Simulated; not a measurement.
# EuTl2Al2, r2SCAN: a self-consistent calculation at fixed positions

Program: an electronic-structure code (development build), plane waves with its own PAW datasets. The cell is a known structure type with other elements put in, at an estimated volume. It was generated, and needn't be a real material.

## Input

Lengths are in Å, energies in eV and positions fractional. Keys for the starting density, mixing and convergence are left out.

```yaml
crystal:
  lattice:
    - [2.306008, 3.99412, 0.0]
    - [-2.306008, 3.99412, 0.0]
    - [0.0, 0.0, 8.007324]
  atoms:
    - { symbol: Eu, position: [0.0, 0.0, 0.0] }
    - { symbol: Tl, position: [0.33333, 0.33334, 0.2617] }
    - { symbol: Tl, position: [0.66667, 0.66666, 0.7383] }
    - { symbol: Al, position: [0.33333, 0.33334, 0.6298] }
    - { symbol: Al, position: [0.66667, 0.66666, 0.3702] }
kpoints:
  mp_grid: { grid: [5, 5, 3], shift: [0.0, 0.0, 0.0] }
magnetization:
  spin_polarized: false
scf:
  occupations: { method: fermi_dirac, width: 0.0898 }
  lower_state_search: standard
hamiltonian:
  pseudopotentials: { kind: paw }
  xc: r2scan
basis:
  ecutwfc: 500
```

## Result

- Free energy: -32770.7518 eV per cell, -6554.1504 eV per atom (its zero depends on the PAW datasets)
- Energy extrapolated to zero smearing: -32770.6763 eV per cell
- Valence electrons: 49
- k-points at the start of the run: 38 (the crystal's symmetry wasn't imposed)
- Spin: not polarised

Electrons near each atom are the smooth valence density's integral over a sphere (radii in Å: Eu 1.40, Tl 1.40, Al 1.40). The spheres may overlap, only waves up to 11 Å⁻¹ are summed, and the values aren't ionic charges.

| Atom | Electrons |
|---|---|
| Eu 1 | 14.60 |
| Tl 2 | 11.46 |
| Tl 3 | 11.46 |
| Al 4 | 1.80 |
| Al 5 | 1.80 |

Long-wave Fourier components of the smooth valence density, as its integral over the cell times exp(-iG·r), in electrons:

| h k l | d, Å | Re | Im |
|---|---|---|---|
| 0 0 1 | 8.007 | 10.3 | 0.00 |
| 0 0 2 | 4.004 | -6.04 | 0.00 |
| 0 1 0 | 3.994 | 1.73 | 0.00 |
| 1 0 0 | 3.994 | 1.73 | 0.00 |
| 1 1 0 | 3.994 | 1.73 | 0.00 |
| 1 0 1 | 3.574 | -0.99 | 0.00 |
| 1 0 -1 | 3.574 | 25.2 | 0.00 |
| 0 1 1 | 3.574 | -0.99 | 0.00 |
| 0 1 -1 | 3.574 | 25.2 | 0.00 |
| 1 1 1 | 3.574 | 25.2 | 0.00 |
| 1 1 -1 | 3.574 | -0.99 | 0.00 |
| 0 1 2 | 2.828 | 16.6 | 0.00 |
| 0 1 -2 | 2.828 | 14.5 | 0.00 |
| 1 0 2 | 2.828 | 16.6 | 0.00 |

This state isn't known to be the ground state.
